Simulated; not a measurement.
# SnLuPd, r2SCAN: a self-consistent calculation at fixed positions

Program: an electronic-structure code (development build), plane waves with its own PAW datasets. The cell is a known structure type with other elements put in, then strained and with its atoms displaced. It was generated, and needn't be a real material.

## Input

Lengths are in Å, energies in eV and positions fractional. Keys for the starting density, mixing and convergence are left out.

```yaml
crystal:
  lattice:
    - [0.016781, 3.153311, 3.140863]
    - [3.164826, 0.007321, 3.150323]
    - [3.164352, 3.162297, 0.007795]
  atoms:
    - { symbol: Sn, position: [0.996176, 0.955295, 0.02155] }
    - { symbol: Lu, position: [0.519263, 0.509218, 0.557211] }
    - { symbol: Pd, position: [0.206477, 0.24677, 0.275392] }
kpoints:
  mp_grid: { grid: [5, 5, 5], shift: [0.5, 0.0, 0.5] }
magnetization:
  spin_polarized: false
scf:
  occupations: { method: fermi_dirac, width: 0.1488 }
  lower_state_search: "off"
hamiltonian:
  pseudopotentials: { kind: paw }
  xc: r2scan
basis:
  ecutwfc: 500
```

## Result

- Free energy: -27769.8679 eV per cell, -9256.6226 eV per atom (its zero depends on the PAW datasets)
- Energy extrapolated to zero smearing: -27769.7966 eV per cell
- Valence electrons: 57
- k-points at the start of the run: 63
- Spin: not polarised

Electrons near each atom are the smooth valence density's integral over a sphere (radii in Å: Sn 1.40, Lu 1.40, Pd 1.40). The spheres may overlap, only waves up to 11 Å⁻¹ are summed, and the values aren't ionic charges.

| Atom | Electrons |
|---|---|
| Sn 1 | 12.53 |
| Lu 2 | 23.12 |
| Pd 3 | 17.74 |

Long-wave Fourier components of the smooth valence density, as its integral over the cell times exp(-iG·r), in electrons:

| h k l | d, Å | Re | Im |
|---|---|---|---|
| 1 1 1 | 3.650 | -8.77 | 24.6 |
| 0 1 0 | 3.639 | -9.56 | -9.58 |
| 0 0 1 | 3.638 | -10.5 | -7.76 |
| 1 0 0 | 3.624 | -5.71 | -10.3 |
| 0 1 1 | 3.156 | 12.6 | -4.24 |
| 1 0 1 | 3.154 | 12.1 | -10.5 |
| 1 1 0 | 3.142 | 13.9 | -4.09 |
| 1 1 2 | 2.237 | 23.3 | -11.0 |
| 1 2 1 | 2.233 | 25.4 | -3.95 |
| 0 1 -1 | 2.227 | 27.1 | 8.04 |
| 2 1 1 | 2.225 | 24.7 | -4.00 |
| 1 -1 0 | 2.225 | 27.8 | -0.23 |
| 1 0 -1 | 2.220 | 27.0 | 7.78 |
| 1 2 2 | 1.908 | -2.34 | 4.55 |

This state isn't known to be the ground state.
